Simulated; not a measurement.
# Cl10Cs4Au, PBE: a self-consistent calculation at fixed positions

Program: an electronic-structure code (development build), plane waves with its own PAW datasets. The system is an isolated atom, molecule or cluster in a periodic box.

## Input

Lengths are in Å, energies in eV and positions fractional. Keys for the starting density, mixing and convergence are left out.

```yaml
crystal:
  lattice:
    - [17.450322, 0.0, 0.0]
    - [0.0, 16.323245, 0.0]
    - [0.0, 0.0, 16.190622]
  atoms:
    - { symbol: Cl, position: [0.489076241, 0.502216738, 0.50510472] }
    - { symbol: Cs, position: [0.373616556, 0.468991937, 0.695358689] }
    - { symbol: Au, position: [0.606037262, 0.452504496, 0.576422472] }
    - { symbol: Cl, position: [0.682329443, 0.558515936, 0.522712521] }
    - { symbol: Cl, position: [0.577609039, 0.525536363, 0.701080431] }
    - { symbol: Cl, position: [0.636195111, 0.365395422, 0.450615807] }
    - { symbol: Cl, position: [0.52666375, 0.331537196, 0.630471308] }
    - { symbol: Cl, position: [0.329302682, 0.645980865, 0.565879706] }
    - { symbol: Cs, position: [0.591941316, 0.543957256, 0.315649046] }
    - { symbol: Cs, position: [0.52723567, 0.703509092, 0.578061094] }
    - { symbol: Cs, position: [0.438441831, 0.296490908, 0.427912274] }
    - { symbol: Cl, position: [0.445876004, 0.686981605, 0.375567629] }
    - { symbol: Cl, position: [0.392568825, 0.477464176, 0.298919569] }
    - { symbol: Cl, position: [0.277341227, 0.436518319, 0.492816736] }
    - { symbol: Cl, position: [0.722658773, 0.387316624, 0.645025704] }
kpoints:
  mp_grid: { grid: [1, 1, 1], shift: [0.0, 0.0, 0.0] }
magnetization:
  spin_polarized: true
scf:
  occupations: { method: gaussian, width: 0.0217 }
hamiltonian:
  pseudopotentials: { kind: paw }
  xc: pbe
basis:
  ecutwfc: 420
```

## Result

- Free energy: -46639.6453 eV per cell, -3109.3097 eV per atom (its zero depends on the PAW datasets)
- Energy extrapolated to zero smearing: -46639.6389 eV per cell
- Valence electrons: 125
- k-points at the start of the run: 1
- Spin: collinear
- Total spin moment of the cell: about 1.0 μB

Electrons near each atom are the smooth valence density's integral over a sphere (radii in Å: Cl 1.28, Cs 1.40, Au 1.40). The spheres may overlap, only waves up to 11 Å⁻¹ are summed, and the values aren't ionic charges. The spin moments are the program's own, from other spheres that don't overlap.

| Atom | Electrons | Spin moment, μB |
|---|---|---|
| Cl 1 | 6.11 | 0.01 |
| Cs 2 | 6.67 | 0.00 |
| Au 3 | 17.71 | -0.22 |
| Cl 4 | 6.18 | -0.07 |
| Cl 5 | 6.17 | -0.09 |
| Cl 6 | 6.11 | -0.10 |
| Cl 7 | 6.11 | -0.07 |
| Cl 8 | 6.02 | 0.40 |
| Cs 9 | 6.67 | 0.00 |
| Cs 10 | 6.67 | 0.00 |
| Cs 11 | 6.66 | 0.00 |
| Cl 12 | 6.03 | 0.39 |
| Cl 13 | 6.02 | 0.40 |
| Cl 14 | 6.00 | 0.46 |
| Cl 15 | 6.04 | -0.04 |

Long-wave Fourier components of the smooth valence density, as its integral over the cell times exp(-iG·r), in electrons:

| h k l | d, Å | Re | Im |
|---|---|---|---|
| 1 0 0 | 17.450 | -88.6 | 10.8 |
| 0 1 0 | 16.323 | -92.8 | -8.49 |
| 0 0 1 | 16.191 | -89.6 | 16.2 |
| 1 1 0 | 11.921 | 70.8 | -7.77 |
| 1 -1 0 | 11.921 | 56.2 | -14.8 |
| 1 0 1 | 11.869 | 52.1 | -18.0 |
| 1 0 -1 | 11.869 | 72.3 | -0.83 |
| 0 1 1 | 11.495 | 69.5 | -7.38 |
| 0 1 -1 | 11.495 | 59.1 | 20.8 |
| 1 1 1 | 9.600 | -44.8 | 20.1 |
| 1 1 -1 | 9.600 | -52.7 | -6.56 |
| 1 -1 1 | 9.600 | -25.7 | 15.9 |
| 1 -1 -1 | 9.600 | -47.0 | 10.9 |
| 2 0 0 | 8.725 | 21.1 | -15.6 |

This state isn't known to be the ground state.
